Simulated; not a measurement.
# BeSe, PBE: a self-consistent calculation at fixed positions

Program: an electronic-structure code (development build), plane waves with its own PAW datasets. The cell is a known structure type with other elements put in, at an estimated volume. It was generated, and needn't be a real material.

## Input

Lengths are in Å, energies in eV and positions fractional. Keys for the starting density, mixing and convergence are left out.

```yaml
crystal:
  lattice:
    - [0.0, 2.580996, 2.580996]
    - [2.580996, 0.0, 2.580996]
    - [2.580996, 2.580996, 0.0]
  atoms:
    - { symbol: Be, position: [0.0, 0.0, 0.0] }
    - { symbol: Se, position: [0.25, 0.25, 0.25] }
kpoints:
  mp_grid: { grid: [6, 6, 6], shift: [0.0, 0.0, 0.0] }
magnetization:
  spin_polarized: false
scf:
  occupations: { method: fermi_dirac }
  lower_state_search: "off"
hamiltonian:
  pseudopotentials: { kind: paw }
  xc: pbe
basis:
  ecutwfc: 420
```

## Result

- Free energy: -5563.4327 eV per cell, -2781.7164 eV per atom (its zero depends on the PAW datasets)
- Energy extrapolated to zero smearing: -5563.4327 eV per cell
- Valence electrons: 18
- k-points at the start of the run: 16
- Spin: not polarised

Electrons near each atom are the smooth valence density's integral over a sphere (radii in Å: Be 1.31, Se 1.40). The spheres may overlap, only waves up to 11 Å⁻¹ are summed, and the values aren't ionic charges.

| Atom | Electrons |
|---|---|
| Be 1 | 2.13 |
| Se 2 | 15.24 |

Long-wave Fourier components of the smooth valence density, as its integral over the cell times exp(-iG·r), in electrons:

| h k l | d, Å | Re | Im |
|---|---|---|---|
| 0 1 0 | 2.980 | 0.54 | -10.9 |
| 1 0 0 | 2.980 | 0.54 | -10.9 |
| 1 1 1 | 2.980 | 0.54 | 10.9 |
| 0 0 1 | 2.980 | 0.54 | -10.9 |
| 0 1 1 | 2.581 | -9.47 | 0.00 |
| 1 0 1 | 2.581 | -9.47 | 0.00 |
| 1 1 0 | 2.581 | -9.47 | 0.00 |
| 1 2 1 | 1.825 | 7.04 | 0.00 |
| 2 1 1 | 1.825 | 7.04 | 0.00 |
| 0 1 -1 | 1.825 | 7.04 | 0.00 |
| 1 0 -1 | 1.825 | 7.04 | 0.00 |
| 1 1 2 | 1.825 | 7.04 | 0.00 |
| 1 -1 0 | 1.825 | 7.04 | 0.00 |
| 0 1 2 | 1.556 | -0.11 | 5.82 |

This state isn't known to be the ground state.
